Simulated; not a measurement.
# Ba2CaWO6, PBE: a self-consistent calculation at fixed positions

Program: an electronic-structure code (development build), plane waves with its own PAW datasets. The cell is strained, with displaced atoms. It was generated, and needn't be a real material.

## Input

Lengths are in Å, energies in eV and positions fractional. Keys for the starting density, mixing and convergence are left out.

```yaml
crystal:
  lattice:
    - [-0.098614, 6.202542, -0.046337]
    - [6.081507, -0.098614, 0.254543]
    - [2.811356, 3.084748, -4.152829]
  atoms:
    - { symbol: Ba, position: [0.74449, 0.234813, 0.511671] }
    - { symbol: Ba, position: [0.247646, 0.746221, 0.496354] }
    - { symbol: Ca, position: [0.009043, 0.015799, 0.996235] }
    - { symbol: W, position: [0.506908, 0.498956, 0.001145] }
    - { symbol: O, position: [0.26638, 0.288005, 0.434314] }
    - { symbol: O, position: [0.70986, 0.673952, 0.587293] }
    - { symbol: O, position: [0.301883, 0.251793, 0.991898] }
    - { symbol: O, position: [0.268645, 0.752261, 0.972557] }
    - { symbol: O, position: [0.700944, 0.765094, 0.959681] }
    - { symbol: O, position: [0.743077, 0.287322, 0.972713] }
kpoints:
  mp_grid: { grid: [4, 4, 4], shift: [0.5, 0.0, 0.0] }
magnetization:
  spin_polarized: false
scf:
  occupations: { method: fermi_dirac }
  lower_state_search: "off"
hamiltonian:
  pseudopotentials: { kind: paw }
  xc: pbe
basis:
  ecutwfc: 420
```

## Result

- Free energy: -27517.0015 eV per cell, -2751.7001 eV per atom (its zero depends on the PAW datasets)
- Energy extrapolated to zero smearing: -27517.0015 eV per cell
- Valence electrons: 80
- k-points at the start of the run: 32
- Spin: not polarised

Electrons near each atom are the smooth valence density's integral over a sphere (radii in Å: Ba 1.40, Ca 1.40, W 1.40, O 0.95). The spheres may overlap, only waves up to 11 Å⁻¹ are summed, and the values aren't ionic charges.

| Atom | Electrons |
|---|---|
| Ba 1 | 7.34 |
| Ba 2 | 7.33 |
| Ca 3 | 8.60 |
| W 4 | 13.82 |
| O 5 | 5.76 |
| O 6 | 5.83 |
| O 7 | 5.71 |
| O 8 | 5.62 |
| O 9 | 5.77 |
| O 10 | 5.69 |

Long-wave Fourier components of the smooth valence density, as the integral over the cell of the density times exp(-iG·r), in electrons:

| h k l | d, Å | Re | Im |
|---|---|---|---|
| 0 1 0 | 5.142 | -7.04 | -1.17 |
| 1 0 1 | 5.039 | -11.9 | -0.63 |
| 1 0 0 | 4.976 | -9.19 | -0.20 |
| 0 1 1 | 4.750 | -5.68 | -0.72 |
| 1 -1 0 | 4.404 | 15.5 | -0.77 |
| 1 1 1 | 4.269 | 16.9 | -1.46 |
| 0 0 1 | 4.245 | 17.3 | 4.49 |
| 1 -1 1 | 3.170 | 12.8 | -0.40 |
| 2 0 1 | 3.100 | 13.5 | -2.14 |
| 1 1 0 | 3.088 | 12.7 | -3.07 |
| 0 2 1 | 3.032 | 10.4 | 1.51 |
| 1 -1 -1 | 2.955 | 10.5 | -0.67 |
| 1 1 2 | 2.938 | 12.0 | -1.49 |
| 2 -1 1 | 2.696 | -8.34 | 0.22 |

This state isn't known to be the ground state.
